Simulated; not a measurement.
# Cs3GaF6, PBEsol: a self-consistent calculation at fixed positions

Program: an electronic-structure code (development build), plane waves with its own PAW datasets. The cell is strained, with displaced atoms. It was generated, and needn't be a real material.

## Input

Lengths are in Å, energies in eV and positions fractional. Keys for the starting density, mixing and convergence are left out.

```yaml
crystal:
  lattice:
    - [-0.001002, 4.77595, 4.774522]
    - [4.770982, 0.004173, 4.769346]
    - [4.777975, 4.777766, -0.002819]
  atoms:
    - { symbol: Cs, position: [0.736117, 0.762775, 0.765072] }
    - { symbol: Cs, position: [0.214422, 0.290488, 0.228296] }
    - { symbol: Cs, position: [0.996612, 0.023491, 0.989963] }
    - { symbol: Ga, position: [0.496444, 0.520522, 0.488583] }
    - { symbol: F, position: [0.282175, 0.673259, 0.728196] }
    - { symbol: F, position: [0.677581, 0.253266, 0.707067] }
    - { symbol: F, position: [0.695396, 0.361262, 0.290984] }
    - { symbol: F, position: [0.336958, 0.692631, 0.25351] }
    - { symbol: F, position: [0.67292, 0.695476, 0.302558] }
    - { symbol: F, position: [0.2966, 0.296583, 0.697602] }
kpoints:
  mp_grid: { grid: [3, 3, 3], shift: [0.0, 0.5, 0.5] }
magnetization:
  spin_polarized: false
scf:
  occupations: { method: fermi_dirac }
  lower_state_search: "off"
hamiltonian:
  pseudopotentials: { kind: paw }
  xc: pbesol
basis:
  ecutwfc: 420
```

## Result

- Free energy: -25312.8640 eV per cell, -2531.2864 eV per atom (its zero depends on the PAW datasets)
- Energy extrapolated to zero smearing: -25312.8640 eV per cell
- Valence electrons: 82
- k-points at the start of the run: 14
- Spin: not polarised

Electrons near each atom are the smooth valence density's integral over a sphere (radii in Å: Cs 1.40, Ga 1.40, F 0.96). The spheres may overlap, only waves up to 11 Å⁻¹ are summed, and the values aren't ionic charges.

| Atom | Electrons |
|---|---|
| Cs 1 | 6.67 |
| Cs 2 | 6.67 |
| Cs 3 | 6.72 |
| Ga 4 | 14.21 |
| F 5 | 6.69 |
| F 6 | 6.69 |
| F 7 | 6.80 |
| F 8 | 6.71 |
| F 9 | 6.81 |
| F 10 | 6.69 |

Long-wave Fourier components of the smooth valence density, as its integral over the cell times exp(-iG·r), in electrons:

| h k l | d, Å | Re | Im |
|---|---|---|---|
| 0 0 1 | 5.517 | -12.3 | -0.41 |
| 1 0 0 | 5.515 | -19.1 | -0.45 |
| 1 1 1 | 5.513 | -23.2 | -1.47 |
| 0 1 0 | 5.507 | -20.0 | 0.89 |
| 0 1 1 | 4.775 | 21.7 | 6.19 |
| 1 0 1 | 4.775 | 21.0 | 0.10 |
| 1 1 0 | 4.773 | 19.9 | -1.80 |
| 1 0 -1 | 3.379 | 12.2 | -3.69 |
| 1 1 2 | 3.378 | 14.2 | -0.16 |
| 2 1 1 | 3.377 | 16.8 | -2.58 |
| 0 1 -1 | 3.375 | 10.4 | -5.27 |
| 1 -1 0 | 3.374 | 15.2 | 5.78 |
| 1 2 1 | 3.373 | 16.5 | 0.94 |
| 0 1 2 | 2.881 | -2.56 | -2.70 |

This state isn't known to be the ground state.
